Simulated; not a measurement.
# O4Zr2, a composed functional: a self-consistent calculation at fixed positions

Program: an electronic-structure code (development build), plane waves with its own PAW datasets. The cell is strained, with displaced atoms. It was generated, and needn't be a real material.

## Input

Lengths are in Å, energies in eV and positions fractional. Keys for the starting density, mixing and convergence are left out.

```yaml
crystal:
  lattice:
    - [3.58008048, 0.00224225, -0.00130913]
    - [0.00224225, 3.58016527, -0.00157088]
    - [-0.00188875, -0.00226639, 5.16720076]
  atoms:
    - { symbol: O, position: [0.98284257, 0.49331912, 0.04250711] }
    - { symbol: O, position: [0.98184334, 0.50936043, 0.56232363] }
    - { symbol: O, position: [0.50421975, 0.01468719, 0.46040933] }
    - { symbol: O, position: [0.51369477, 0.0036889, 0.93789991] }
    - { symbol: Zr, position: [0.00638803, 0.99659173, 0.98978109] }
    - { symbol: Zr, position: [0.51160213, 0.49523317, 0.50420736] }
kpoints:
  mp_grid: { grid: [5, 5, 4], shift: [0.0, 0.0, 0.0] }
magnetization:
  spin_polarized: false
scf:
  occupations: { method: tetrahedron }
  lower_state_search: "off"
hamiltonian:
  pseudopotentials: { kind: paw }
  xc: { exchange: slater, correlation: lda }
basis:
  ecutwfc: 420
```

## Result

- Free energy: -10377.5999 eV per cell, -1729.6000 eV per atom (its zero depends on the PAW datasets)
- Valence electrons: 48
- k-points at the start of the run: 51
- Spin: not polarised

Electrons near each atom are the smooth valence density's integral over a sphere (radii in Å: O 0.95, Zr 1.40). The spheres may overlap, only waves up to 11 Å⁻¹ are summed, and the values aren't ionic charges.

| Atom | Electrons |
|---|---|
| O 1 | 5.99 |
| O 2 | 6.02 |
| O 3 | 6.02 |
| O 4 | 6.00 |
| Zr 5 | 12.01 |
| Zr 6 | 12.18 |

Long-wave Fourier components of the smooth valence density, as its integral over the cell times exp(-iG·r), in electrons:

| h k l | d, Å | Re | Im |
|---|---|---|---|
| 0 0 1 | 5.167 | -0.04 | 2.22 |
| 0 1 0 | 3.580 | -0.02 | -0.56 |
| 1 0 0 | 3.580 | -0.05 | 1.91 |
| 0 1 -1 | 2.944 | 11.5 | -0.12 |
| 1 0 -1 | 2.944 | 12.2 | -0.58 |
| 1 0 1 | 2.942 | 11.8 | -0.28 |
| 0 1 1 | 2.942 | 11.0 | 0.49 |
| 0 0 2 | 2.584 | 23.2 | 0.25 |
| 1 1 0 | 2.533 | -6.45 | -0.20 |
| 1 -1 0 | 2.530 | -6.48 | -1.76 |
| 1 1 -1 | 2.276 | 0.12 | 0.24 |
| 1 1 1 | 2.273 | -0.05 | -0.81 |
| 1 -1 1 | 2.272 | 0.03 | 0.46 |
| 1 -1 -1 | 2.272 | -0.09 | 1.46 |

This state isn't known to be the ground state.
